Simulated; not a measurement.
# O2Se2U2, HSE06: a self-consistent calculation at fixed positions

Program: an electronic-structure code (development build), plane waves with its own PAW datasets. The cell matches entry 1537300 of the Crystallography Open Database, at 1.007 times its volume per atom. It carries a charge of +1 e.

## Input

Lengths are in Å, energies in eV and positions fractional. Keys for the starting density, mixing and convergence are left out.

```yaml
crystal:
  lattice:
    - [3.910077, 0.0, 0.0]
    - [0.0, 3.910077, 0.0]
    - [0.0, 0.0, 6.994237]
  atoms:
    - { symbol: O, position: [0.0, 0.0, 0.0], spin: 0.0 }
    - { symbol: O, position: [0.5, 0.5, 0.0], spin: 0.0 }
    - { symbol: Se, position: [0.0, 0.5, 0.627], spin: 0.0 }
    - { symbol: Se, position: [0.5, 0.0, 0.373], spin: 0.0 }
    - { symbol: U, position: [0.0, 0.5, 0.192], spin: 2.0 }
    - { symbol: U, position: [0.5, 0.0, 0.808], spin: 2.0 }
kpoints:
  mp_grid: { grid: [3, 3, 2], shift: [0, 0, 0] }
magnetization:
  spin_polarized: true
scf:
  occupations: { method: fermi_dirac, width: 0.0702 }
hamiltonian:
  pseudopotentials: { kind: paw }
  xc: hse06
total_charge: 1
basis:
  ecutwfc: 420
```

## Result

The hybrid ran on the mesh above. Its free energy and density were then corrected to a 5×5×3 mesh, by adding the change that a PBE run showed between the two meshes.

- Free energy: -40280.2755 eV per cell, -6713.3792 eV per atom (its zero depends on the PAW datasets)
- Valence electrons: 71
- Spin: collinear
- Total spin moment of the cell: about 3.2 μB

Electrons near each atom are the smooth valence density's integral over a sphere (radii in Å: O 0.95, Se 1.40, U 1.40). The spheres may overlap, only waves up to 11 Å⁻¹ are summed, and the values aren't ionic charges. The spin moments are the program's own, from other spheres that don't overlap.

| Atom | Electrons | Spin moment, μB |
|---|---|---|
| O 1 | 5.72 | -0.06 |
| O 2 | 5.72 | -0.04 |
| Se 3 | 15.03 | -0.12 |
| Se 4 | 15.01 | -0.11 |
| U 5 | 10.52 | 1.29 |
| U 6 | 10.63 | 1.71 |

Long-wave Fourier components of the smooth valence density, as the integral over the cell of the density times exp(-iG·r), in electrons:

| h k l | d, Å | Re | Im |
|---|---|---|---|
| 0 0 1 | 6.994 | -1.14 | 0.04 |
| 0 1 0 | 3.910 | 0.08 | 0.00 |
| 1 0 0 | 3.910 | -0.11 | 0.00 |
| 0 0 2 | 3.497 | -0.89 | 0.06 |
| 0 1 1 | 3.413 | 0.07 | -4.78 |
| 0 1 -1 | 3.413 | 0.07 | 4.78 |
| 1 0 1 | 3.413 | -0.06 | 4.76 |
| 1 0 -1 | 3.413 | -0.06 | -4.76 |
| 1 1 0 | 2.765 | -21.3 | 0.00 |
| 1 -1 0 | 2.765 | -21.3 | 0.00 |
| 0 1 2 | 2.607 | -0.07 | 25.1 |
| 0 1 -2 | 2.607 | -0.07 | -25.1 |
| 1 0 2 | 2.607 | 0.04 | -25.2 |
| 1 0 -2 | 2.607 | 0.04 | 25.2 |

This state isn't known to be the ground state. The atoms' spin moments are those before the correction to the finer mesh. An open f shell has many self-consistent states, and a run often ends in a higher one.
